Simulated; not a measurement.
# Ba3Ga3H3Sn3, a composed functional: a self-consistent calculation at fixed positions

Program: an electronic-structure code (development build), plane waves with its own PAW datasets. The cell is a slab in vacuum. It was generated, and needn't be a real material.

## Input

Lengths are in Å, energies in eV and positions fractional. Keys for the starting density, mixing and convergence are left out.

```yaml
crystal:
  lattice:
    - [5.463896, 0.0, 0.0]
    - [-0.155713, 4.648875, 0.0]
    - [0.0, 0.0, 27.23156449]
  atoms:
    - { symbol: Ba, position: [0.987786, 0.112347, 0.31213778] }
    - { symbol: Ba, position: [0.037591, 0.580804, 0.43888922] }
    - { symbol: Ba, position: [0.120396, 0.140299, 0.58910833] }
    - { symbol: Ga, position: [0.553102, 0.567087, 0.35222082] }
    - { symbol: Ga, position: [0.609637, 0.088874, 0.49846504] }
    - { symbol: Ga, position: [0.606654, 0.554104, 0.6388511] }
    - { symbol: H, position: [0.86943, 0.591763, 0.34887758] }
    - { symbol: H, position: [0.927084, 0.08716, 0.49682426] }
    - { symbol: H, position: [0.9624, 0.567921, 0.64294182] }
    - { symbol: Sn, position: [0.44783, 0.11463, 0.39349549] }
    - { symbol: Sn, position: [0.478558, 0.58678, 0.55539761] }
    - { symbol: Sn, position: [0.536538, 0.079723, 0.68786222] }
kpoints:
  mp_grid: { grid: [4, 4, 1], shift: [0.5, 0.0, 0.0] }
magnetization:
  spin_polarized: false
scf:
  occupations: { method: fermi_dirac }
  lower_state_search: "off"
hamiltonian:
  pseudopotentials: { kind: paw }
  xc: { exchange: r2scan, correlation: pbesol }
efield:
  axis: 3
  dipole_correction: true
basis:
  ecutwfc: 500
```

## Result

- Free energy: -47503.5249 eV per cell, -3958.6271 eV per atom (its zero depends on the PAW datasets)
- Energy extrapolated to zero smearing: -47503.4490 eV per cell
- Valence electrons: 114
- k-points at the start of the run: 8
- Spin: not polarised

Electrons near each atom are the smooth valence density's integral over a sphere (radii in Å: Ba 1.40, Ga 1.40, H 0.66, Sn 1.40). The spheres may overlap, only waves up to 11 Å⁻¹ are summed, and the values aren't ionic charges.

| Atom | Electrons |
|---|---|
| Ba 1 | 7.35 |
| Ba 2 | 7.36 |
| Ba 3 | 7.41 |
| Ga 4 | 12.13 |
| Ga 5 | 11.92 |
| Ga 6 | 12.18 |
| H 7 | 0.69 |
| H 8 | 0.66 |
| H 9 | 0.60 |
| Sn 10 | 12.40 |
| Sn 11 | 12.45 |
| Sn 12 | 12.14 |

Long-wave Fourier components of the smooth valence density, as the integral over the cell of the density times exp(-iG·r), in electrons:

| h k l | d, Å | Re | Im |
|---|---|---|---|
| 0 0 1 | 27.232 | -81.7 | 0.81 |
| 0 0 2 | 13.616 | 15.5 | -0.35 |
| 0 0 3 | 9.077 | 27.2 | -0.01 |
| 0 0 4 | 6.808 | -23.3 | -2.65 |
| 1 0 0 | 5.461 | -42.1 | 10.9 |
| 0 0 5 | 5.446 | -2.40 | 8.28 |
| 1 0 1 | 5.354 | 26.4 | -17.5 |
| 1 0 -1 | 5.354 | 34.0 | 4.84 |
| 1 0 2 | 5.068 | -0.91 | 4.92 |
| 1 0 -2 | 5.068 | -8.65 | -9.32 |
| 1 0 3 | 4.679 | -13.4 | 9.81 |
| 1 0 -3 | 4.679 | -13.0 | -0.15 |
| 0 1 0 | 4.649 | -0.61 | -9.44 |
| 0 1 1 | 4.583 | 1.42 | 5.93 |

This state isn't known to be the ground state.
